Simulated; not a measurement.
# Te6Ga6, PBE: a self-consistent calculation at fixed positions

Program: an electronic-structure code (development build), plane waves with its own PAW datasets. The cell is strained, with displaced atoms. It was generated, and needn't be a real material.

## Input

Lengths are in Å, energies in eV and positions fractional. Keys for the starting density, mixing and convergence are left out.

```yaml
crystal:
  lattice:
    - [0.066796, 4.216938, -0.08735]
    - [8.495679, -1.9659, 0.037475]
    - [-2.54891, 0.174251, -10.205735]
  atoms:
    - { symbol: Te, position: [0.456261, 0.922586, 0.188631] }
    - { symbol: Te, position: [0.501524, 0.073378, 0.811918] }
    - { symbol: Te, position: [0.15978, 0.299532, 0.555566] }
    - { symbol: Te, position: [0.835625, 0.700448, 0.457349] }
    - { symbol: Ga, position: [0.794164, 0.539514, 0.201919] }
    - { symbol: Ga, position: [0.23252, 0.467544, 0.780833] }
    - { symbol: Ga, position: [0.434794, 0.850784, 0.410563] }
    - { symbol: Ga, position: [0.563103, 0.111785, 0.574534] }
    - { symbol: Te, position: [0.116202, 0.314896, 0.168736] }
    - { symbol: Te, position: [0.83138, 0.704621, 0.815687] }
    - { symbol: Ga, position: [0.860722, 0.716083, 0.092855] }
    - { symbol: Ga, position: [0.110373, 0.285279, 0.951109] }
kpoints:
  mp_grid: { grid: [5, 2, 2], shift: [0.0, 0.0, 0.0] }
magnetization:
  spin_polarized: false
scf:
  occupations: { method: fermi_dirac }
  lower_state_search: "off"
hamiltonian:
  pseudopotentials: { kind: paw }
  xc: pbe
basis:
  ecutwfc: 420
```

## Result

- Free energy: -64579.1049 eV per cell, -5381.5921 eV per atom (its zero depends on the PAW datasets)
- Energy extrapolated to zero smearing: -64579.0906 eV per cell
- Valence electrons: 174
- k-points at the start of the run: 12
- Spin: not polarised

Electrons near each atom are the smooth valence density's integral over a sphere (radii in Å: Te 1.40, Ga 1.40). The spheres may overlap, only waves up to 11 Å⁻¹ are summed, and the values aren't ionic charges.

| Atom | Electrons |
|---|---|
| Te 1 | 14.13 |
| Te 2 | 14.09 |
| Te 3 | 14.23 |
| Te 4 | 14.19 |
| Ga 5 | 12.25 |
| Ga 6 | 11.97 |
| Ga 7 | 12.24 |
| Ga 8 | 12.09 |
| Te 9 | 14.31 |
| Te 10 | 13.98 |
| Ga 11 | 12.14 |
| Ga 12 | 12.17 |

Long-wave Fourier components of the smooth valence density, as the integral over the cell of the density times exp(-iG·r), in electrons:

| h k l | d, Å | Re | Im |
|---|---|---|---|
| 0 0 1 | 10.201 | 2.82 | -1.85 |
| 0 1 0 | 8.271 | -5.27 | 3.42 |
| 0 1 -1 | 7.357 | -31.1 | -4.92 |
| 0 1 1 | 5.776 | 8.72 | -1.65 |
| 0 0 2 | 5.101 | -7.62 | -7.87 |
| 0 1 -2 | 4.905 | 26.3 | -10.6 |
| 0 2 -1 | 4.204 | -20.2 | -0.54 |
| 0 2 0 | 4.136 | -24.8 | 1.59 |
| 1 0 0 | 4.123 | 3.23 | 0.35 |
| 1 -1 0 | 4.042 | -2.09 | 3.46 |
| 0 1 2 | 3.936 | -11.4 | -2.09 |
| 1 -1 1 | 3.893 | 4.36 | 5.25 |
| 1 0 -1 | 3.849 | 8.01 | 4.13 |
| 1 0 1 | 3.797 | 25.9 | -4.15 |

This state isn't known to be the ground state.
